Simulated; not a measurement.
# Sb2Be2Na2, PBE: a self-consistent calculation at fixed positions

Program: an electronic-structure code (development build), plane waves with its own PAW datasets. The cell is a crystal's, with a point defect. It was generated, and needn't be a real material.

## Input

Lengths are in Å, energies in eV and positions fractional. Keys for the starting density, mixing and convergence are left out.

```yaml
crystal:
  lattice:
    - [4.016647, -0.016065, 0.022559]
    - [-2.022236, 3.652827, 0.025717]
    - [0.050736, 0.096078, 9.005366]
  atoms:
    - { symbol: Sb, position: [0.324748, 0.641877, 0.247927] }
    - { symbol: Be, position: [0.667718, 0.343623, 0.747681] }
    - { symbol: Be, position: [0.332721, 0.664222, 0.752953] }
    - { symbol: Sb, position: [0.678627, 0.334613, 0.253752] }
    - { symbol: Na, position: [0.004102, 0.007838, 0.997263] }
    - { symbol: Na, position: [0.986077, 0.995711, 0.503277] }
kpoints:
  mp_grid: { grid: [5, 5, 2], shift: [0.0, 0.5, 0.5] }
magnetization:
  spin_polarized: false
scf:
  occupations: { method: fermi_dirac }
  lower_state_search: "off"
hamiltonian:
  pseudopotentials: { kind: paw }
  xc: pbe
basis:
  ecutwfc: 420
```

## Result

- Free energy: -16119.1595 eV per cell, -2686.5266 eV per atom (its zero depends on the PAW datasets)
- Energy extrapolated to zero smearing: -16119.1177 eV per cell
- Valence electrons: 52
- k-points at the start of the run: 25
- Spin: not polarised

Electrons near each atom are the smooth valence density's integral over a sphere (radii in Å: Sb 1.40, Be 1.31, Na 1.40). The spheres may overlap, only waves up to 11 Å⁻¹ are summed, and the values aren't ionic charges.

| Atom | Electrons |
|---|---|
| Sb 1 | 13.88 |
| Be 2 | 1.44 |
| Be 3 | 1.44 |
| Sb 4 | 13.88 |
| Na 5 | 8.28 |
| Na 6 | 8.28 |

Long-wave Fourier components of the smooth valence density, as the integral over the cell of the density times exp(-iG·r), in electrons:

| h k l | d, Å | Re | Im |
|---|---|---|---|
| 0 0 1 | 9.004 | -0.14 | -24.0 |
| 0 0 2 | 4.502 | -10.2 | 0.20 |
| 0 1 0 | 3.644 | 1.75 | -1.00 |
| 1 -1 0 | 3.530 | 3.68 | 1.41 |
| 1 0 0 | 3.506 | 4.44 | 0.53 |
| 0 1 1 | 3.403 | -0.81 | 10.4 |
| 0 1 -1 | 3.354 | 0.86 | -10.8 |
| 1 0 1 | 3.289 | 0.14 | 7.06 |
| 1 -1 -1 | 3.286 | -0.70 | -8.91 |
| 1 -1 1 | 3.286 | 0.88 | 9.04 |
| 1 0 -1 | 3.245 | -0.01 | -9.22 |
| 0 0 3 | 3.001 | 0.28 | 17.4 |
| 0 1 2 | 2.862 | 23.6 | 0.44 |
| 0 1 -2 | 2.804 | 22.3 | 0.65 |

This state isn't known to be the ground state.
